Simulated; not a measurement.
# RbF3V, a composed functional: a self-consistent calculation at fixed positions

Program: an electronic-structure code (development build), plane waves with its own PAW datasets. The cell is strained, with displaced atoms. It was generated, and needn't be a real material.

## Input

Lengths are in Å, energies in eV and positions fractional. Keys for the starting density, mixing and convergence are left out.

```yaml
crystal:
  lattice:
    - [4.212657, -0.022444, 0.012659]
    - [-0.022444, 4.082986, -0.056954]
    - [0.012659, -0.056954, 4.146227]
  atoms:
    - { symbol: Rb, position: [0.946926, 0.990729, 0.005575] }
    - { symbol: F, position: [0.527586, 0.467929, 0.954848] }
    - { symbol: F, position: [0.956153, 0.482848, 0.542161] }
    - { symbol: F, position: [0.513589, 0.991479, 0.484931] }
    - { symbol: V, position: [0.501669, 0.459976, 0.509366], spin: 2.0 }
kpoints:
  mp_grid: { grid: [3, 3, 3], shift: [0, 0, 0] }
magnetization:
  spin_polarized: true
scf:
  occupations: { method: fermi_dirac }
hamiltonian:
  pseudopotentials: { kind: paw }
  xc: { preset: r2scan0, exx: 0.122 }
basis:
  ecutwfc: 500
```

## Result

The hybrid ran on the mesh above. Its free energy and density were then corrected to a 4×5×4 mesh, by adding the change that an r2SCAN run showed between the two meshes.

- Free energy: -8629.1538 eV per cell, -1725.8308 eV per atom (its zero depends on the PAW datasets)
- Valence electrons: 43
- k-points at the start of the run: 14
- Spin: collinear
- Total spin moment of the cell: about 3.0 μB

Electrons near each atom are the smooth valence density's integral over a sphere (radii in Å: Rb 1.40, F 0.96, V 1.40). The spheres may overlap, only waves up to 11 Å⁻¹ are summed, and the values aren't ionic charges. The spin moments are the program's own, from other spheres that don't overlap.

| Atom | Electrons | Spin moment, μB |
|---|---|---|
| Rb 1 | 7.51 | 0.00 |
| F 2 | 6.82 | 0.04 |
| F 3 | 6.79 | 0.03 |
| F 4 | 6.81 | 0.04 |
| V 5 | 12.71 | 2.05 |

Long-wave Fourier components of the smooth valence density, as its integral over the cell times exp(-iG·r), in electrons:

| h k l | d, Å | Re | Im |
|---|---|---|---|
| 1 0 0 | 4.212 | -10.9 | 5.37 |
| 0 0 1 | 4.145 | -10.5 | 3.20 |
| 0 1 0 | 4.082 | -9.98 | -3.72 |
| 1 0 1 | 2.963 | 6.77 | 0.00 |
| 0 1 -1 | 2.949 | 6.12 | 5.62 |
| 1 -1 0 | 2.947 | 6.20 | -3.24 |
| 1 0 -1 | 2.946 | 7.85 | 0.48 |
| 1 1 0 | 2.916 | 6.66 | 1.79 |
| 0 1 1 | 2.869 | 7.14 | -2.53 |
| 1 -1 1 | 2.430 | 10.6 | 1.88 |
| 1 1 -1 | 2.403 | 9.08 | 0.17 |
| 1 -1 -1 | 2.375 | 8.51 | 0.28 |
| 1 1 1 | 2.367 | 9.67 | 2.03 |
| 2 0 0 | 2.106 | 19.7 | 1.28 |

This state isn't known to be the ground state. A hybrid can settle in a wrong state on a partly filled d or f shell, so these values are doubtful.
